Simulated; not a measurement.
# Ti6Ta3, a composed functional +U: a self-consistent calculation at fixed positions

Program: an electronic-structure code (development build), plane waves with its own PAW datasets. The cell is a known structure type with other elements put in, then strained and with its atoms displaced. It was generated, and needn't be a real material.

## Input

Lengths are in Å, energies in eV and positions fractional. Keys for the starting density, mixing and convergence are left out.

```yaml
crystal:
  lattice:
    - [4.747776, 5.3e-05, 0.002321]
    - [-2.373842, 4.145633, 0.000805]
    - [0.003187, 0.003116, 6.553823]
  atoms:
    - { symbol: Ti, position: [0.172581, 0.341952, 0.48896] }
    - { symbol: Ti, position: [0.821602, 0.161395, 0.835178] }
    - { symbol: Ti, position: [0.662933, 0.833304, 0.170985] }
    - { symbol: Ti, position: [0.840227, 0.673844, 0.507408] }
    - { symbol: Ti, position: [0.163456, 0.833034, 0.832639] }
    - { symbol: Ti, position: [0.341608, 0.168617, 0.173681] }
    - { symbol: Ta, position: [0.50815, 0.017201, 0.497233] }
    - { symbol: Ta, position: [0.500299, 0.507785, 0.835714] }
    - { symbol: Ta, position: [0.001468, 0.495876, 0.159725] }
kpoints:
  mp_grid: { grid: [5, 4, 3], shift: [0.0, 0.5, 0.5] }
magnetization:
  spin_polarized: false
scf:
  occupations: { method: fermi_dirac }
  lower_state_search: "off"
hamiltonian:
  pseudopotentials: { kind: paw }
  xc: { exchange: { b88: 0.47, rpw86: 0.53 }, correlation: pbe }
  hubbard:
    projectors: all-electron-ortho-atomic
    sites: [{ species: Ta, l: d, u_eff: 4.6 }]
basis:
  ecutwfc: 420
```

## Result

- Free energy: -45021.9024 eV per cell, -5002.4336 eV per atom (its zero depends on the PAW datasets)
- Energy extrapolated to zero smearing: -45021.7374 eV per cell
- Valence electrons: 111
- k-points at the start of the run: 30
- Spin: not polarised

Electrons near each atom are the smooth valence density's integral over a sphere (radii in Å: Ti 1.40, Ta 1.40). The spheres may overlap, only waves up to 11 Å⁻¹ are summed, and the values aren't ionic charges.

| Atom | Electrons |
|---|---|
| Ti 1 | 11.57 |
| Ti 2 | 11.57 |
| Ti 3 | 11.58 |
| Ti 4 | 11.56 |
| Ti 5 | 11.57 |
| Ti 6 | 11.62 |
| Ta 7 | 11.74 |
| Ta 8 | 11.68 |
| Ta 9 | 11.72 |

Eigenvalues of the Hubbard occupation matrices (for one spin):

- Ta 7 5d: 0.38 0.40 0.43 0.45 0.55
- Ta 8 5d: 0.37 0.40 0.43 0.44 0.55
- Ta 9 5d: 0.38 0.40 0.43 0.45 0.55

Long-wave Fourier components of the smooth valence density, as its integral over the cell times exp(-iG·r), in electrons:

| h k l | d, Å | Re | Im |
|---|---|---|---|
| 0 0 1 | 6.554 | 0.00 | -0.68 |
| 0 1 0 | 4.146 | 0.20 | -0.20 |
| 1 0 0 | 4.120 | -0.81 | 0.58 |
| 1 -1 0 | 4.120 | -0.63 | -0.03 |
| 0 1 1 | 3.505 | -1.17 | 0.58 |
| 0 1 -1 | 3.502 | 2.11 | 0.57 |
| 1 0 1 | 3.490 | -1.61 | 1.75 |
| 1 -1 1 | 3.489 | -0.24 | -0.13 |
| 1 -1 -1 | 3.487 | -2.04 | 1.66 |
| 1 0 -1 | 3.486 | 0.63 | -1.07 |
| 0 0 2 | 3.277 | -0.22 | 1.07 |
| 0 1 2 | 2.572 | -2.10 | 0.27 |
| 0 1 -2 | 2.570 | -4.09 | -0.91 |
| 1 0 2 | 2.566 | 3.20 | 1.48 |

This state isn't known to be the ground state.
